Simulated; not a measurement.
# HoRu2Sb2, PBE: a self-consistent calculation at fixed positions

Program: an electronic-structure code (development build), plane waves with its own PAW datasets. The cell is a known structure type with other elements put in, then strained and with its atoms displaced. It was generated, and needn't be a real material.

## Input

Lengths are in Å, energies in eV and positions fractional. Keys for the starting density, mixing and convergence are left out.

```yaml
crystal:
  lattice:
    - [-0.029237, 4.340601, 0.043538]
    - [4.338529, -0.029237, 0.016883]
    - [2.134163, 2.10286, -5.18028]
  atoms:
    - { symbol: Ho, position: [0.993444, 0.000701, 0.008438] }
    - { symbol: Ru, position: [0.73585, 0.241896, 0.501295] }
    - { symbol: Ru, position: [0.242795, 0.749586, 0.499694] }
    - { symbol: Sb, position: [0.374344, 0.385653, 0.247989] }
    - { symbol: Sb, position: [0.621279, 0.626195, 0.75828] }
kpoints:
  mp_grid: { grid: [5, 5, 4], shift: [0.0, 0.0, 0.0] }
magnetization:
  spin_polarized: false
scf:
  occupations: { method: fermi_dirac }
  lower_state_search: "off"
hamiltonian:
  pseudopotentials: { kind: paw }
  xc: pbe
basis:
  ecutwfc: 420
```

## Result

- Free energy: -36044.6629 eV per cell, -7208.9326 eV per atom (its zero depends on the PAW datasets)
- Energy extrapolated to zero smearing: -36044.2969 eV per cell
- Valence electrons: 83
- k-points at the start of the run: 51
- Spin: not polarised

Electrons near each atom are the smooth valence density's integral over a sphere (radii in Å: Ho 1.40, Ru 1.40, Sb 1.40). The spheres may overlap, only waves up to 11 Å⁻¹ are summed, and the values aren't ionic charges.

| Atom | Electrons |
|---|---|
| Ho 1 | 18.93 |
| Ru 2 | 15.39 |
| Ru 3 | 15.38 |
| Sb 4 | 13.66 |
| Sb 5 | 13.62 |

Long-wave Fourier components of the smooth valence density, as its integral over the cell times exp(-iG·r), in electrons:

| h k l | d, Å | Re | Im |
|---|---|---|---|
| 0 0 1 | 5.210 | -8.49 | -0.87 |
| 1 0 0 | 4.035 | -0.01 | 0.41 |
| 0 1 0 | 4.016 | 0.82 | 0.53 |
| 0 1 1 | 3.994 | 0.19 | -0.06 |
| 1 0 1 | 3.978 | 0.75 | -0.07 |
| 1 -1 0 | 3.089 | 12.0 | 0.75 |
| 1 1 1 | 3.047 | 12.1 | -2.81 |
| 1 0 -1 | 2.739 | 24.2 | 1.60 |
| 0 1 -1 | 2.722 | 22.9 | 0.41 |
| 0 1 2 | 2.701 | 23.7 | -2.23 |
| 1 0 2 | 2.685 | 23.0 | -1.10 |
| 1 -1 -1 | 2.667 | 29.8 | 1.98 |
| 1 1 0 | 2.654 | 30.0 | 2.06 |
| 1 -1 1 | 2.647 | 30.3 | 0.57 |

This state isn't known to be the ground state.
